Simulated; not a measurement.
# VO3Pb, PBE +U: a self-consistent calculation at fixed positions

Program: an electronic-structure code (development build), plane waves with its own PAW datasets. The cell is a known structure type with other elements put in, at an estimated volume. It was generated, and needn't be a real material.

## Input

Lengths are in Å, energies in eV and positions fractional. Keys for the starting density, mixing and convergence are left out.

```yaml
crystal:
  lattice:
    - [3.9566903, 0.0, 0.0]
    - [0.0, 3.9566903, 0.0]
    - [0.0, 0.0, 3.9566903]
  symmetry: { detect: false, time_reversal: true }
  atoms:
    - { symbol: V, position: [0.0, 0.0, 0.0], spin: 1.0 }
    - { symbol: O, position: [0.5, 0.0, 0.0] }
    - { symbol: O, position: [0.0, 0.5, 0.0] }
    - { symbol: O, position: [0.0, 0.0, 0.5] }
    - { symbol: Pb, position: [0.5, 0.5, 0.5] }
kpoints:
  mp_grid: { grid: [5, 5, 5], shift: [0.5, 0.5, 0.5] }
magnetization:
  spin_polarized: true
scf:
  occupations: { method: fermi_dirac }
  lower_state_search: "off"
hamiltonian:
  pseudopotentials: { kind: paw }
  xc: pbe
  hubbard:
    projectors: all-electron-ortho-atomic
    sites: [{ l: d, u_eff: 1.97, site: 0 }]
basis:
  ecutwfc: 420
```

## Result

- Free energy: -16520.9723 eV per cell, -3304.1945 eV per atom (its zero depends on the PAW datasets)
- Energy extrapolated to zero smearing: -16520.9475 eV per cell
- Valence electrons: 45
- k-points at the start of the run: 63
- Spin: collinear
- Total spin moment of the cell: about 1.0 μB

Electrons near each atom are the smooth valence density's integral over a sphere (radii in Å: V 1.40, O 0.95, Pb 1.40). The spheres may overlap, only waves up to 11 Å⁻¹ are summed, and the values aren't ionic charges. The spin moments are the program's own, from other spheres that don't overlap.

| Atom | Electrons | Spin moment, μB |
|---|---|---|
| V 1 | 12.92 | 0.94 |
| O 2 | 5.66 | -0.07 |
| O 3 | 5.66 | -0.07 |
| O 4 | 5.66 | -0.06 |
| Pb 5 | 11.76 | -0.01 |

Eigenvalues of the Hubbard occupation matrices (spin up; spin down):

- V 1 3d: 0.31 0.32 0.40 0.42 0.78; 0.14 0.15 0.16 0.28 0.28

Long-wave Fourier components of the smooth valence density, as the integral over the cell of the density times exp(-iG·r), in electrons:

| h k l | d, Å | Re | Im |
|---|---|---|---|
| 0 0 1 | 3.957 | 5.36 | 0.00 |
| 0 1 0 | 3.957 | 5.40 | 0.00 |
| 1 0 0 | 3.957 | 5.40 | 0.00 |
| 0 1 1 | 2.798 | 10.4 | 0.00 |
| 0 1 -1 | 2.798 | 10.4 | 0.00 |
| 1 0 1 | 2.798 | 10.4 | 0.00 |
| 1 0 -1 | 2.798 | 10.4 | 0.00 |
| 1 1 0 | 2.798 | 10.3 | 0.00 |
| 1 -1 0 | 2.798 | 10.4 | 0.00 |
| 1 1 1 | 2.284 | -9.52 | 0.00 |
| 1 1 -1 | 2.284 | -9.52 | 0.00 |
| 1 -1 1 | 2.284 | -9.49 | 0.00 |
| 1 -1 -1 | 2.284 | -9.49 | 0.00 |
| 0 0 2 | 1.978 | 18.6 | 0.00 |

This state isn't known to be the ground state.
